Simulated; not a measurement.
# Rh2As4, PBE: a self-consistent calculation at fixed positions

Program: an electronic-structure code (development build), plane waves with its own PAW datasets. The cell is a known structure type with other elements put in, then strained and with its atoms displaced. It was generated, and needn't be a real material.

## Input

Lengths are in Å, energies in eV and positions fractional. Keys for the starting density, mixing and convergence are left out.

```yaml
crystal:
  lattice:
    - [5.285898, 0.000978, -0.066645]
    - [0.001119, 6.144086, -0.001563]
    - [-0.037103, -0.000761, 2.907297]
  atoms:
    - { symbol: Rh, position: [0.031564, 0.986378, 0.000318] }
    - { symbol: Rh, position: [0.48333, 0.492072, 0.551552] }
    - { symbol: As, position: [0.155656, 0.339434, 0.925792] }
    - { symbol: As, position: [0.834046, 0.637852, 0.943434] }
    - { symbol: As, position: [0.649041, 0.147294, 0.484883] }
    - { symbol: As, position: [0.306134, 0.869359, 0.436554] }
kpoints:
  mp_grid: { grid: [4, 3, 6], shift: [0.5, 0.5, 0.0] }
magnetization:
  spin_polarized: false
scf:
  occupations: { method: fermi_dirac }
  lower_state_search: "off"
hamiltonian:
  pseudopotentials: { kind: paw }
  xc: pbe
basis:
  ecutwfc: 420
```

## Result

- Free energy: -32230.1805 eV per cell, -5371.6968 eV per atom (its zero depends on the PAW datasets)
- Energy extrapolated to zero smearing: -32230.1535 eV per cell
- Valence electrons: 94
- k-points at the start of the run: 36
- Spin: not polarised

Electrons near each atom are the smooth valence density's integral over a sphere (radii in Å: Rh 1.40, As 1.40). The spheres may overlap, only waves up to 11 Å⁻¹ are summed, and the values aren't ionic charges.

| Atom | Electrons |
|---|---|
| Rh 1 | 17.17 |
| Rh 2 | 16.76 |
| As 3 | 14.50 |
| As 4 | 14.31 |
| As 5 | 14.27 |
| As 6 | 14.95 |

Long-wave Fourier components of the smooth valence density, as the integral over the cell of the density times exp(-iG·r), in electrons:

| h k l | d, Å | Re | Im |
|---|---|---|---|
| 0 1 0 | 6.144 | 1.33 | -1.49 |
| 1 0 0 | 5.285 | 1.38 | -5.67 |
| 1 1 0 | 4.007 | 11.2 | -1.12 |
| 1 -1 0 | 4.006 | 11.5 | -7.71 |
| 0 2 0 | 3.072 | 12.1 | 2.50 |
| 0 0 1 | 2.907 | -0.31 | 6.41 |
| 1 2 0 | 2.656 | 29.4 | 0.45 |
| 1 -2 0 | 2.655 | -32.2 | -5.10 |
| 2 0 0 | 2.642 | 0.43 | -5.12 |
| 0 1 -1 | 2.628 | -5.82 | 12.2 |
| 0 1 1 | 2.627 | 0.40 | -8.27 |
| 1 0 -1 | 2.575 | 36.4 | -2.30 |
| 1 0 1 | 2.520 | 32.5 | 2.74 |
| 2 1 0 | 2.428 | -24.7 | -9.93 |

This state isn't known to be the ground state.
